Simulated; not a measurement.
# Fe2As2, r2SCAN +U: a self-consistent calculation at fixed positions

Program: an electronic-structure code (development build), plane waves with its own PAW datasets. The cell is a known structure type with other elements put in, at an estimated volume. It was generated, and needn't be a real material.

## Input

Lengths are in Å, energies in eV and positions fractional. Keys for the starting density, mixing and convergence are left out.

```yaml
crystal:
  lattice:
    - [2.84034868, 2.84034868, 0.0]
    - [-2.84034868, 2.84034868, 0.0]
    - [0.0, 0.0, 5.68069736]
  atoms:
    - { symbol: Fe, position: [0.0, 0.0, 0.0], spin: 3.5 }
    - { symbol: Fe, position: [0.5, 0.5, 0.5], spin: -3.5 }
    - { symbol: As, position: [0.5, 0.0, 0.25] }
    - { symbol: As, position: [0.0, 0.5, 0.75] }
  symmetry: { detect: false, time_reversal: true }
kpoints:
  mp_grid: { grid: [5, 5, 3], shift: [0.0, 0.0, 0.0] }
magnetization:
  spin_polarized: true
scf:
  occupations: { method: gaussian, width: 0.0264 }
hamiltonian:
  pseudopotentials: { kind: paw }
  xc: r2scan
  hubbard:
    projectors: all-electron-ortho-atomic
    sites: [{ species: Fe, l: d, u_eff: 5.73 }]
basis:
  ecutwfc: 500
```

## Result

- Free energy: -18695.8458 eV per cell, -4673.9615 eV per atom (its zero depends on the PAW datasets)
- Energy extrapolated to zero smearing: -18695.8456 eV per cell
- Valence electrons: 62
- k-points at the start of the run: 38
- Spin: collinear
- Total spin moment of the cell: about -6.0 μB

Electrons near each atom are the smooth valence density's integral over a sphere (radii in Å: Fe 1.40, As 1.40). The spheres may overlap, only waves up to 11 Å⁻¹ are summed, and the values aren't ionic charges. The spin moments are the program's own, from other spheres that don't overlap.

| Atom | Electrons | Spin moment, μB |
|---|---|---|
| Fe 1 | 15.22 | -3.45 |
| Fe 2 | 15.22 | -3.45 |
| As 3 | 14.19 | 0.38 |
| As 4 | 14.19 | 0.38 |

Long-wave Fourier components of the smooth valence density, as the integral over the cell of the density times exp(-iG·r), in electrons:

| h k l | d, Å | Re | Im |
|---|---|---|---|
| 0 1 1 | 3.280 | 23.6 | -21.4 |
| 0 1 -1 | 3.280 | 23.6 | 21.4 |
| 1 0 1 | 3.280 | 23.6 | 21.4 |
| 1 0 -1 | 3.280 | 23.6 | -21.4 |
| 0 0 2 | 2.840 | 2.42 | 0.00 |
| 1 1 0 | 2.840 | 2.57 | 0.00 |
| 1 -1 0 | 2.840 | 2.57 | 0.00 |
| 1 1 1 | 2.541 | 0.15 | 0.00 |
| 1 1 -1 | 2.541 | 0.15 | 0.00 |
| 1 -1 1 | 2.541 | -0.15 | 0.00 |
| 1 -1 -1 | 2.541 | -0.15 | 0.00 |
| 0 2 0 | 2.008 | 31.3 | 0.00 |
| 1 1 2 | 2.008 | 31.1 | 0.00 |
| 1 1 -2 | 2.008 | 31.1 | 0.00 |

This state isn't known to be the ground state.
